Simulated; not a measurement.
# As2P2O7, a composed functional: a self-consistent calculation at fixed positions

Program: an electronic-structure code (development build), plane waves with its own PAW datasets. The cell is a known structure type with other elements put in, at an estimated volume. It was generated, and needn't be a real material.

## Input

Lengths are in Å, energies in eV and positions fractional. Keys for the starting density, mixing and convergence are left out.

```yaml
crystal:
  lattice:
    - [3.444213, 4.470879, 0.0]
    - [3.444213, -4.470879, 0.0]
    - [1.079647, 0.0, -4.781815]
  atoms:
    - { symbol: As, position: [0.77188, 0.77188, 0.4066] }
    - { symbol: As, position: [0.22812, 0.22812, 0.5934] }
    - { symbol: P, position: [0.69269, 0.30731, 0.0] }
    - { symbol: P, position: [0.30731, 0.69269, 0.0] }
    - { symbol: O, position: [0.6069, 0.6069, 0.7208] }
    - { symbol: O, position: [0.3931, 0.3931, 0.2792] }
    - { symbol: O, position: [0.0, 0.0, 0.5] }
    - { symbol: O, position: [0.6086, 0.926, 0.2164] }
    - { symbol: O, position: [0.074, 0.3914, 0.7836] }
    - { symbol: O, position: [0.3914, 0.074, 0.7836] }
    - { symbol: O, position: [0.926, 0.6086, 0.2164] }
kpoints:
  mp_grid: { grid: [4, 4, 4], shift: [0.5, 0.5, 0.0] }
magnetization:
  spin_polarized: false
scf:
  occupations: { method: fermi_dirac }
  lower_state_search: "off"
hamiltonian:
  pseudopotentials: { kind: paw }
  xc:
    exchange: { pbe: { weight: 1.0, kappa: 1.134, mu: 0.2407 } }
    correlation: lda
basis:
  ecutwfc: 420
```

## Result

- Free energy: -15403.4460 eV per cell, -1400.3133 eV per atom (its zero depends on the PAW datasets)
- Energy extrapolated to zero smearing: -15403.3791 eV per cell
- Valence electrons: 82
- k-points at the start of the run: 22
- Spin: not polarised

Electrons near each atom are the smooth valence density's integral over a sphere (radii in Å: As 1.40, P 1.39, O 0.95). The spheres may overlap, only waves up to 11 Å⁻¹ are summed, and the values aren't ionic charges.

| Atom | Electrons |
|---|---|
| As 1 | 16.44 |
| As 2 | 16.44 |
| P 3 | 3.94 |
| P 4 | 3.94 |
| O 5 | 5.78 |
| O 6 | 5.78 |
| O 7 | 5.94 |
| O 8 | 5.75 |
| O 9 | 5.75 |
| O 10 | 5.75 |
| O 11 | 5.75 |

Long-wave Fourier components of the smooth valence density, as its integral over the cell times exp(-iG·r), in electrons:

| h k l | d, Å | Re | Im |
|---|---|---|---|
| 0 1 0 | 5.372 | -0.73 | 0.00 |
| 1 0 0 | 5.372 | -0.73 | 0.00 |
| 0 0 1 | 4.782 | -17.0 | 0.00 |
| 1 -1 0 | 4.471 | 26.6 | 0.00 |
| 0 1 1 | 3.932 | 9.18 | 0.00 |
| 1 0 1 | 3.932 | 9.18 | 0.00 |
| 1 1 0 | 3.360 | -27.8 | 0.00 |
| 0 1 -1 | 3.295 | -22.4 | 0.00 |
| 1 0 -1 | 3.295 | -22.4 | 0.00 |
| 1 -1 1 | 3.266 | -27.9 | 0.00 |
| 1 -1 -1 | 3.266 | -27.9 | 0.00 |
| 1 1 1 | 3.087 | 26.1 | 0.00 |
| 1 -2 0 | 2.725 | 0.67 | 0.00 |
| 2 -1 0 | 2.725 | 0.67 | 0.00 |

This state isn't known to be the ground state.
